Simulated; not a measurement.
# InNSm3, BLYP with spin-orbit coupling: a self-consistent calculation at fixed positions

Program: an electronic-structure code (development build), plane waves with its own PAW datasets. The cell is a known structure type with other elements put in, at an estimated volume. It was generated, and needn't be a real material.

## Input

Lengths are in Å, energies in eV and positions fractional. Keys for the starting density, mixing and convergence are left out.

```yaml
crystal:
  lattice:
    - [4.867171, 0.0, 0.0]
    - [0.0, 4.867171, 0.0]
    - [0.0, 0.0, 4.867171]
  atoms:
    - { symbol: In, position: [0.0, 0.0, 0.0] }
    - { symbol: "N", position: [0.5, 0.5, 0.5] }
    - { symbol: Sm, position: [0.5, 0.5, 0.0], spin: 5, spin_axis: [1.0, 0.0, 0.0] }
    - { symbol: Sm, position: [0.0, 0.5, 0.5], spin: 5, spin_axis: [1.0, 0.0, 0.0] }
    - { symbol: Sm, position: [0.5, 0.0, 0.5], spin: 5, spin_axis: [1.0, 0.0, 0.0] }
kpoints:
  mp_grid: { grid: [4, 4, 4], shift: [0.5, 0.5, 0.5] }
magnetization:
  noncollinear: true
  spin_orbit: true
scf:
  occupations: { method: fermi_dirac }
hamiltonian:
  pseudopotentials: { kind: paw_fr }
  xc: blyp
basis:
  ecutwfc: 420
```

## Result

- Free energy: -30826.3588 eV per cell, -6165.2718 eV per atom (its zero depends on the PAW datasets)
- Energy extrapolated to zero smearing: -30826.0674 eV per cell
- Valence electrons: 66
- k-points at the start of the run: 6
- Spin: spinor wavefunctions
- Total spin moment of the cell: about (16.8, 0.0, 0.0) μB

Electrons near each atom are the smooth valence density's integral over a sphere (radii in Å: In 1.40, N 1.02, Sm 1.40). The spheres may overlap, only waves up to 11 Å⁻¹ are summed, and the values aren't ionic charges. The spin moments are the program's own, under a smooth weight round each atom that overlaps its neighbours', so an atom can show some of a neighbour's spin and they needn't add up to the total.

| Atom | Electrons | Spin moment (x, y, z), μB |
|---|---|---|
| In 1 | 11.62 | -0.02, 0.00, 0.00 |
| N 2 | 4.90 | -0.03, 0.00, 0.00 |
| Sm 3 | 13.86 | 5.15, 0.00, 0.00 |
| Sm 4 | 13.86 | 5.15, 0.00, 0.00 |
| Sm 5 | 13.86 | 5.15, 0.00, 0.00 |

Long-wave Fourier components of the smooth valence density, as its integral over the cell times exp(-iG·r), in electrons:

| h k l | d, Å | Re | Im |
|---|---|---|---|
| 0 0 1 | 4.867 | -6.29 | 0.00 |
| 0 1 0 | 4.867 | -6.29 | 0.00 |
| 1 0 0 | 4.867 | -6.29 | 0.00 |
| 0 1 1 | 3.442 | 2.59 | 0.00 |
| 0 1 -1 | 3.442 | 2.59 | 0.00 |
| 1 0 1 | 3.442 | 2.59 | 0.00 |
| 1 0 -1 | 3.442 | 2.59 | 0.00 |
| 1 1 0 | 3.442 | 2.59 | 0.00 |
| 1 -1 0 | 3.442 | 2.59 | 0.00 |
| 1 1 1 | 2.810 | 28.3 | 0.00 |
| 1 1 -1 | 2.810 | 28.3 | 0.00 |
| 1 -1 1 | 2.810 | 28.3 | 0.00 |
| 1 -1 -1 | 2.810 | 28.3 | 0.00 |
| 0 0 2 | 2.434 | 29.8 | 0.00 |

This state isn't known to be the ground state. An open f shell has many self-consistent states, and a run often ends in a higher one.
